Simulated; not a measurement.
# Ga2I6, Hartree-Fock: a self-consistent calculation at fixed positions

Program: an electronic-structure code (development build), plane waves with its own PAW datasets. The cell is a known structure type with other elements put in, at an estimated volume. It was generated, and needn't be a real material.

## Input

Lengths are in Å, energies in eV and positions fractional. Keys for the starting density, mixing and convergence are left out.

```yaml
crystal:
  lattice:
    - [7.297604, 0.0, 0.0]
    - [-3.648802, 6.319912, 0.0]
    - [-3.648802, 2.106637, 6.304594]
  atoms:
    - { symbol: Ga, position: [0.0, 0.0, 0.0] }
    - { symbol: Ga, position: [0.5, 0.5, 0.5] }
    - { symbol: I, position: [0.1424, 0.6425, 0.2499] }
    - { symbol: I, position: [0.3575, 0.25, 0.2499] }
    - { symbol: I, position: [0.75, 0.8576, 0.2499] }
    - { symbol: I, position: [0.8576, 0.3575, 0.7501] }
    - { symbol: I, position: [0.6425, 0.75, 0.7501] }
    - { symbol: I, position: [0.25, 0.1424, 0.7501] }
kpoints:
  mp_grid: { grid: [2, 2, 2], shift: [0, 0, 0] }
magnetization:
  spin_polarized: false
scf:
  occupations: { method: fermi_dirac, width: 0.0552 }
hamiltonian:
  pseudopotentials: { kind: paw }
  xc: hf
basis:
  ecutwfc: 420
```

## Result

The hybrid ran on the mesh above. Its free energy and density were then corrected to a 3×3×3 mesh, by adding the change that a PBE run showed between the two meshes.

- Free energy: -52193.0217 eV per cell, -6524.1277 eV per atom (its zero depends on the PAW datasets)
- Valence electrons: 128
- k-points at the start of the run: 4
- Spin: not polarised

Electrons near each atom are the smooth valence density's integral over a sphere (radii in Å: Ga 1.40, I 1.40). The spheres may overlap, only waves up to 11 Å⁻¹ are summed, and the values aren't ionic charges.

| Atom | Electrons |
|---|---|
| Ga 1 | 11.63 |
| Ga 2 | 11.64 |
| I 3 | 15.14 |
| I 4 | 15.14 |
| I 5 | 15.14 |
| I 6 | 15.14 |
| I 7 | 15.14 |
| I 8 | 15.14 |

Long-wave Fourier components of the smooth valence density, as its integral over the cell times exp(-iG·r), in electrons:

| h k l | d, Å | Re | Im |
|---|---|---|---|
| 0 0 1 | 6.305 | 0.06 | 0.00 |
| 1 0 -1 | 5.255 | 37.5 | 0.00 |
| 1 -1 0 | 5.255 | 37.5 | 0.00 |
| 0 1 1 | 5.255 | 37.5 | 0.00 |
| 0 1 -1 | 3.786 | 6.13 | 0.00 |
| 1 0 1 | 3.786 | 6.13 | 0.00 |
| 1 -1 -2 | 3.786 | 6.13 | 0.00 |
| 1 1 0 | 3.649 | -12.0 | 0.00 |
| 1 -2 -1 | 3.649 | -12.0 | 0.00 |
| 2 -1 -1 | 3.649 | -12.0 | 0.00 |
| 1 1 1 | 3.158 | 46.9 | 0.00 |
| 1 1 -1 | 3.158 | -47.0 | 0.00 |
| 1 -2 0 | 3.158 | 46.9 | 0.00 |
| 1 -2 -2 | 3.158 | -47.0 | 0.00 |

This state isn't known to be the ground state.
